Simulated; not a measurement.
# Er4As3Te4, PBE: a self-consistent calculation at fixed positions

Program: an electronic-structure code (development build), plane waves with its own PAW datasets. The cell is a crystal's, with a point defect. It was generated, and needn't be a real material.

## Input

Lengths are in Å, energies in eV and positions fractional. Keys for the starting density, mixing and convergence are left out.

```yaml
crystal:
  lattice:
    - [7.431504, 0.123302, 0.05192]
    - [0.066351, 4.083126, 0.051716]
    - [0.068005, 0.12588, 9.594419]
  atoms:
    - { symbol: Er, position: [0.235778, 0.240411, 0.334487] }
    - { symbol: Er, position: [0.26021, 0.745469, 0.845028] }
    - { symbol: Er, position: [0.726515, 0.252179, 0.16287] }
    - { symbol: Er, position: [0.759969, 0.742725, 0.658816] }
    - { symbol: As, position: [0.094494, 0.254362, 0.036423] }
    - { symbol: As, position: [0.399284, 0.748292, 0.54082] }
    - { symbol: As, position: [0.588097, 0.245508, 0.46039] }
    - { symbol: Te, position: [0.091183, 0.246115, 0.642051] }
    - { symbol: Te, position: [0.411276, 0.743946, 0.148403] }
    - { symbol: Te, position: [0.574915, 0.246962, 0.847636] }
    - { symbol: Te, position: [0.910727, 0.748898, 0.349562] }
kpoints:
  mp_grid: { grid: [3, 5, 2], shift: [0.5, 0.0, 0.0] }
magnetization:
  spin_polarized: false
scf:
  occupations: { method: fermi_dirac }
  lower_state_search: "off"
hamiltonian:
  pseudopotentials: { kind: paw }
  xc: pbe
basis:
  ecutwfc: 420
```

## Result

- Free energy: -90843.3082 eV per cell, -8258.4826 eV per atom (its zero depends on the PAW datasets)
- Energy extrapolated to zero smearing: -90842.1957 eV per cell
- Valence electrons: 197
- k-points at the start of the run: 16
- Spin: not polarised

Electrons near each atom are the smooth valence density's integral over a sphere (radii in Å: Er 1.40, As 1.40, Te 1.40). The spheres may overlap, only waves up to 11 Å⁻¹ are summed, and the values aren't ionic charges.

| Atom | Electrons |
|---|---|
| Er 1 | 20.04 |
| Er 2 | 19.99 |
| Er 3 | 19.98 |
| Er 4 | 19.99 |
| As 5 | 13.86 |
| As 6 | 14.03 |
| As 7 | 14.05 |
| Te 8 | 14.20 |
| Te 9 | 14.20 |
| Te 10 | 14.22 |
| Te 11 | 14.20 |

Long-wave Fourier components of the smooth valence density, as its integral over the cell times exp(-iG·r), in electrons:

| h k l | d, Å | Re | Im |
|---|---|---|---|
| 0 0 1 | 9.591 | -13.7 | -4.43 |
| 1 0 0 | 7.428 | -13.5 | -10.1 |
| 1 0 1 | 5.911 | 2.76 | -11.1 |
| 1 0 -1 | 5.835 | -1.74 | -5.74 |
| 0 0 2 | 4.796 | -12.7 | -6.16 |
| 0 1 0 | 4.080 | -0.59 | -12.0 |
| 1 0 2 | 4.054 | 22.2 | -10.9 |
| 1 0 -2 | 4.005 | -35.3 | -3.86 |
| 0 1 1 | 3.790 | -29.4 | -11.4 |
| 0 1 -1 | 3.721 | 26.8 | -9.43 |
| 2 0 0 | 3.714 | -30.6 | -12.6 |
| 1 1 0 | 3.627 | 5.27 | -8.30 |
| 1 -1 0 | 3.528 | -5.19 | 6.38 |
| 2 0 1 | 3.479 | 9.72 | -10.4 |

This state isn't known to be the ground state.
